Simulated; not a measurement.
# IrCr2, PBE with spin-orbit coupling: a self-consistent calculation at fixed positions

Program: an electronic-structure code (development build), plane waves with its own PAW datasets. The cell is a known structure type with other elements put in, at an estimated volume. It was generated, and needn't be a real material.

## Input

Lengths are in Å, energies in eV and positions fractional. Keys for the starting density, mixing and convergence are left out.

```yaml
crystal:
  lattice:
    - [0.0, 2.6624711, 2.6624711]
    - [2.6624711, 0.0, 2.6624711]
    - [2.6624711, 2.6624711, 0.0]
  atoms:
    - { symbol: Ir, position: [0.0, 0.0, 0.0], spin: 1, spin_axis: [0.70711, 0.70711, 0.0] }
    - { symbol: Cr, position: [0.25, 0.25, 0.25], spin: -3, spin_axis: [0.70711, 0.70711, 0.0] }
    - { symbol: Cr, position: [0.75, 0.75, 0.75], spin: 3, spin_axis: [0.70711, 0.70711, 0.0] }
kpoints:
  mp_grid: { grid: [6, 6, 6], shift: [0.0, 0.0, 0.0] }
magnetization:
  noncollinear: true
  spin_orbit: true
scf:
  occupations: { method: cold, width: 0.032 }
hamiltonian:
  pseudopotentials: { kind: paw_fr }
  xc: pbe
basis:
  ecutwfc: 420
```

## Result

- Free energy: -18719.7174 eV per cell, -6239.9058 eV per atom (its zero depends on the PAW datasets)
- Energy extrapolated to zero smearing: -18719.7170 eV per cell
- Valence electrons: 45
- k-points at the start of the run: 75
- Spin: spinor wavefunctions
- Total spin moment of the cell: about (0.1, 0.1, 0.0) μB

Electrons near each atom are the smooth valence density's integral over a sphere (radii in Å: Ir 1.40, Cr 1.40). The spheres may overlap, only waves up to 11 Å⁻¹ are summed, and the values aren't ionic charges. The spin moments are the program's own, under a smooth weight round each atom that overlaps its neighbours', so an atom can show some of a neighbour's spin and they needn't add up to the total.

| Atom | Electrons | Spin moment (x, y, z), μB |
|---|---|---|
| Ir 1 | 17.04 | 0.01, 0.01, 0.00 |
| Cr 2 | 14.55 | 0.04, 0.04, 0.00 |
| Cr 3 | 14.55 | 0.04, 0.04, 0.00 |

Long-wave Fourier components of the smooth valence density, as its integral over the cell times exp(-iG·r), in electrons:

| h k l | d, Å | Re | Im |
|---|---|---|---|
| 0 0 1 | 3.074 | 10.1 | 0.00 |
| 0 1 0 | 3.074 | 10.1 | 0.00 |
| 1 0 0 | 3.074 | 10.1 | 0.00 |
| 1 1 1 | 3.074 | 10.1 | 0.00 |
| 0 1 1 | 2.663 | -8.56 | 0.00 |
| 1 0 1 | 2.663 | -8.56 | 0.00 |
| 1 1 0 | 2.663 | -8.56 | 0.00 |
| 0 1 -1 | 1.883 | 17.3 | 0.00 |
| 1 0 -1 | 1.883 | 17.3 | 0.00 |
| 1 1 2 | 1.883 | 17.3 | 0.00 |
| 1 2 1 | 1.883 | 17.3 | 0.00 |
| 1 -1 0 | 1.883 | 17.3 | 0.00 |
| 2 1 1 | 1.883 | 17.3 | 0.00 |
| 1 1 -1 | 1.605 | 3.35 | 0.00 |

This state isn't known to be the ground state.
